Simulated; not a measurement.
# S4NiGe2, LDA with spin-orbit coupling: a self-consistent calculation at fixed positions

Program: an electronic-structure code (development build), plane waves with its own PAW datasets. The cell is a known structure type with other elements put in, at an estimated volume. It was generated, and needn't be a real material.

## Input

Lengths are in Å, energies in eV and positions fractional. Keys for the starting density, mixing and convergence are left out.

```yaml
crystal:
  lattice:
    - [3.70139741, 0.0, 0.0]
    - [-1.8506982, 3.20550556, 0.0]
    - [-1.8506982, 1.06850185, 11.87651377]
  atoms:
    - { symbol: S, position: [0.459, 0.541, 0.377] }
    - { symbol: S, position: [0.294, 0.706, 0.882] }
    - { symbol: S, position: [0.872, 0.128, 0.616] }
    - { symbol: S, position: [0.04, 0.96, 0.12] }
    - { symbol: Ni, position: [0.396, 0.604, 0.188], spin: 2, spin_axis: [-0.15337, 0.08855, 0.98419] }
    - { symbol: Ge, position: [0.166, 0.834, 0.498] }
    - { symbol: Ge, position: [0.937, 0.063, 0.811] }
kpoints:
  mp_grid: { grid: [6, 6, 2], shift: [0.5, 0.5, 0.5] }
magnetization:
  noncollinear: true
  spin_orbit: true
scf:
  occupations: { method: fermi_dirac }
hamiltonian:
  pseudopotentials: { kind: paw_fr }
  xc: lda
basis:
  ecutwfc: 420
```

## Result

- Free energy: -17684.0008 eV per cell, -2526.2858 eV per atom (its zero depends on the PAW datasets)
- Energy extrapolated to zero smearing: -17683.9070 eV per cell
- Valence electrons: 70
- k-points at the start of the run: 72
- Spin: spinor wavefunctions, with every site's spin moment under 0.01 μB

Electrons near each atom are the smooth valence density's integral over a sphere (radii in Å: S 1.32, Ni 1.38, Ge 1.40). The spheres may overlap, only waves up to 11 Å⁻¹ are summed, and the values aren't ionic charges.

| Atom | Electrons |
|---|---|
| S 1 | 5.28 |
| S 2 | 5.36 |
| S 3 | 5.34 |
| S 4 | 5.22 |
| Ni 5 | 17.71 |
| Ge 6 | 12.81 |
| Ge 7 | 13.20 |

Long-wave Fourier components of the smooth valence density, as its integral over the cell times exp(-iG·r), in electrons:

| h k l | d, Å | Re | Im |
|---|---|---|---|
| 0 0 1 | 11.877 | -1.77 | -4.20 |
| 0 0 2 | 5.938 | -6.91 | -2.81 |
| 0 0 3 | 3.959 | -34.6 | 1.38 |
| 0 1 0 | 3.193 | 4.32 | 15.4 |
| 1 0 0 | 3.193 | 4.32 | -15.4 |
| 1 -1 -1 | 3.193 | 4.32 | 15.4 |
| 0 1 1 | 3.155 | 8.05 | 16.1 |
| 1 0 -1 | 3.155 | 8.05 | -16.1 |
| 1 -1 0 | 3.155 | 8.05 | 16.1 |
| 0 1 -1 | 3.016 | -15.4 | -22.2 |
| 1 0 1 | 3.016 | -15.4 | 22.2 |
| 1 -1 -2 | 3.016 | -15.4 | -22.2 |
| 0 0 4 | 2.969 | 0.08 | 4.06 |
| 0 1 2 | 2.923 | 10.1 | 11.6 |

This state isn't known to be the ground state.
